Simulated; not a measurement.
# Si4O2N4, r2SCAN: a self-consistent calculation at fixed positions

Program: an electronic-structure code (development build), plane waves with its own PAW datasets. The cell is a known structure type with other elements put in, at an estimated volume, with no exact symmetry. It was generated, and needn't be a real material. It carries a charge of +1 e.

## Input

Lengths are in Å, energies in eV and positions fractional. Keys for the starting density, mixing and convergence are left out.

```yaml
crystal:
  lattice:
    - [4.41623465, 2.72446753, 0.19782589]
    - [4.48406282, -2.83398308, 0.14202806]
    - [-0.18581038, -0.04925523, -4.80916134]
  atoms:
    - { symbol: Si, position: [0.331345, 0.024489, 0.733898], spin: 0.1 }
    - { symbol: Si, position: [0.657548, 0.982338, 0.22961], spin: 0.1 }
    - { symbol: Si, position: [0.973872, 0.672936, 0.728938], spin: 0.1 }
    - { symbol: Si, position: [0.02401, 0.332763, 0.228232], spin: 0.1 }
    - { symbol: O, position: [0.223822, 0.77688, 0.779204], spin: 0.1 }
    - { symbol: O, position: [0.799419, 0.221149, 0.276697], spin: 0.1 }
    - { symbol: "N", position: [0.332185, 0.092768, 0.374818], spin: 0.1 }
    - { symbol: "N", position: [0.662344, 0.897814, 0.872211], spin: 0.1 }
    - { symbol: "N", position: [0.917096, 0.656295, 0.368365], spin: 0.1 }
    - { symbol: "N", position: [0.098556, 0.346197, 0.875693], spin: 0.1 }
kpoints:
  mp_grid: { grid: [4, 4, 4], shift: [0.5, 0.5, 0.5] }
magnetization:
  spin_polarized: true
scf:
  occupations: { method: fermi_dirac, width: 0.0508 }
hamiltonian:
  pseudopotentials: { kind: paw }
  xc: r2scan
basis:
  ecutwfc: 500
total_charge: 1.0
```

## Result

- Free energy: -5249.7638 eV per cell, -524.9764 eV per atom (its zero depends on the PAW datasets)
- Energy extrapolated to zero smearing: -5249.7529 eV per cell
- Valence electrons: 47
- k-points at the start of the run: 32
- Spin: collinear
- Total spin moment of the cell: about 1.0 μB

Electrons near each atom are the smooth valence density's integral over a sphere (radii in Å: Si 1.40, O 0.95, N 1.02). The spheres may overlap, only waves up to 11 Å⁻¹ are summed, and the values aren't ionic charges. The spin moments are the program's own, from other spheres that don't overlap.

| Atom | Electrons | Spin moment, μB |
|---|---|---|
| Si 1 | 5.90 | 0.00 |
| Si 2 | 5.40 | 0.00 |
| Si 3 | 6.05 | 0.00 |
| Si 4 | 6.51 | 0.00 |
| O 5 | 5.93 | 0.07 |
| O 6 | 5.94 | 0.07 |
| N 7 | 5.33 | 0.10 |
| N 8 | 5.39 | 0.10 |
| N 9 | 5.28 | 0.20 |
| N 10 | 5.25 | 0.18 |

Long-wave Fourier components of the smooth valence density, as the integral over the cell of the density times exp(-iG·r), in electrons:

| h k l | d, Å | Re | Im |
|---|---|---|---|
| 0 0 1 | 4.798 | 0.25 | -0.09 |
| 0 1 0 | 4.765 | 6.25 | 0.20 |
| 1 0 0 | 4.656 | 7.31 | -0.70 |
| 1 1 0 | 4.439 | -9.86 | -0.68 |
| 1 0 -1 | 3.444 | -9.41 | 1.39 |
| 0 1 -1 | 3.420 | 9.64 | 0.14 |
| 1 1 -1 | 3.391 | 0.53 | 0.30 |
| 0 1 1 | 3.343 | -9.82 | 0.10 |
| 1 0 1 | 3.248 | 8.54 | -0.66 |
| 1 1 1 | 3.140 | -0.98 | 0.10 |
| 1 -1 0 | 2.778 | -8.51 | 0.60 |
| 1 2 0 | 2.640 | -5.46 | -0.61 |
| 2 1 0 | 2.585 | -4.13 | 0.31 |
| 1 -1 -1 | 2.427 | 3.78 | 7.83 |

This state isn't known to be the ground state.
